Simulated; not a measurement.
# K2P2Br8H4, a composed functional: a self-consistent calculation at fixed positions

Program: an electronic-structure code (development build), plane waves with its own PAW datasets. The cell is a known structure type with other elements put in, then strained and with its atoms displaced. It was generated, and needn't be a real material.

## Input

Lengths are in Å, energies in eV and positions fractional. Keys for the starting density, mixing and convergence are left out.

```yaml
crystal:
  lattice:
    - [-4.632989, 4.705297, 4.316968]
    - [4.695292, -4.753508, 4.434776]
    - [4.603277, 4.723796, -4.368361]
  atoms:
    - { symbol: K, position: [0.508457, 0.496718, 0.986777] }
    - { symbol: K, position: [0.24989, 0.754057, 0.488987] }
    - { symbol: P, position: [0.978908, 0.995302, 0.995194] }
    - { symbol: P, position: [0.753307, 0.246937, 0.479542] }
    - { symbol: Br, position: [0.253559, 0.279113, 0.258437] }
    - { symbol: Br, position: [0.724091, 0.937373, 0.943069] }
    - { symbol: Br, position: [0.057016, 0.001493, 0.731552] }
    - { symbol: Br, position: [0.000792, 0.793277, 0.072201] }
    - { symbol: Br, position: [0.518824, 0.229963, 0.555156] }
    - { symbol: Br, position: [0.026262, 0.435402, 0.714124] }
    - { symbol: Br, position: [0.667377, 0.978161, 0.420228] }
    - { symbol: Br, position: [0.740146, 0.308517, 0.275] }
    - { symbol: H, position: [0.389457, 0.281115, 0.414615] }
    - { symbol: H, position: [0.753761, 0.12166, 0.117763] }
    - { symbol: H, position: [0.867453, 0.978673, 0.596624] }
    - { symbol: H, position: [0.005515, 0.62559, 0.924805] }
kpoints:
  mp_grid: { grid: [3, 3, 3], shift: [0.0, 0.0, 0.5] }
magnetization:
  spin_polarized: false
scf:
  occupations: { method: cold, width: 0.0177 }
  lower_state_search: "off"
hamiltonian:
  pseudopotentials: { kind: paw }
  xc: { exchange: r2scan, correlation: pbe }
basis:
  ecutwfc: 500
```

## Result

- Free energy: -26983.5597 eV per cell, -1686.4725 eV per atom (its zero depends on the PAW datasets)
- Energy extrapolated to zero smearing: -26983.5594 eV per cell
- Valence electrons: 88
- k-points at the start of the run: 14
- Spin: not polarised

Electrons near each atom are the smooth valence density's integral over a sphere (radii in Å: K 1.40, P 1.39, Br 1.40, H 0.66). The spheres may overlap, only waves up to 11 Å⁻¹ are summed, and the values aren't ionic charges.

| Atom | Electrons |
|---|---|
| K 1 | 7.82 |
| K 2 | 7.81 |
| P 3 | 6.56 |
| P 4 | 7.29 |
| Br 5 | 6.65 |
| Br 6 | 7.00 |
| Br 7 | 6.43 |
| Br 8 | 6.74 |
| Br 9 | 6.68 |
| Br 10 | 6.59 |
| Br 11 | 6.80 |
| Br 12 | 6.82 |
| H 13 | 0.91 |
| H 14 | 0.79 |
| H 15 | 0.74 |
| H 16 | 0.73 |

Long-wave Fourier components of the smooth valence density, as its integral over the cell times exp(-iG·r), in electrons:

| h k l | d, Å | Re | Im |
|---|---|---|---|
| 1 -1 0 | 6.641 | 0.58 | -0.77 |
| 0 0 1 | 6.600 | -3.14 | -1.76 |
| 0 1 -1 | 6.449 | 2.90 | 8.80 |
| 0 1 0 | 6.418 | 7.96 | -7.81 |
| 1 0 0 | 6.379 | 4.24 | 6.37 |
| 1 0 -1 | 6.328 | 4.71 | -3.19 |
| 1 -1 1 | 4.714 | 21.7 | 2.73 |
| 1 -1 -1 | 4.649 | 25.1 | -1.51 |
| 1 1 -1 | 4.375 | -1.82 | 1.45 |
| 1 -2 1 | 3.822 | -3.12 | 6.57 |
| 1 -2 0 | 3.798 | 5.73 | 5.86 |
| 0 1 -2 | 3.787 | 4.78 | 10.8 |
| 1 0 1 | 3.777 | 6.40 | 10.7 |
| 2 -1 0 | 3.774 | -6.81 | -5.81 |

This state isn't known to be the ground state.
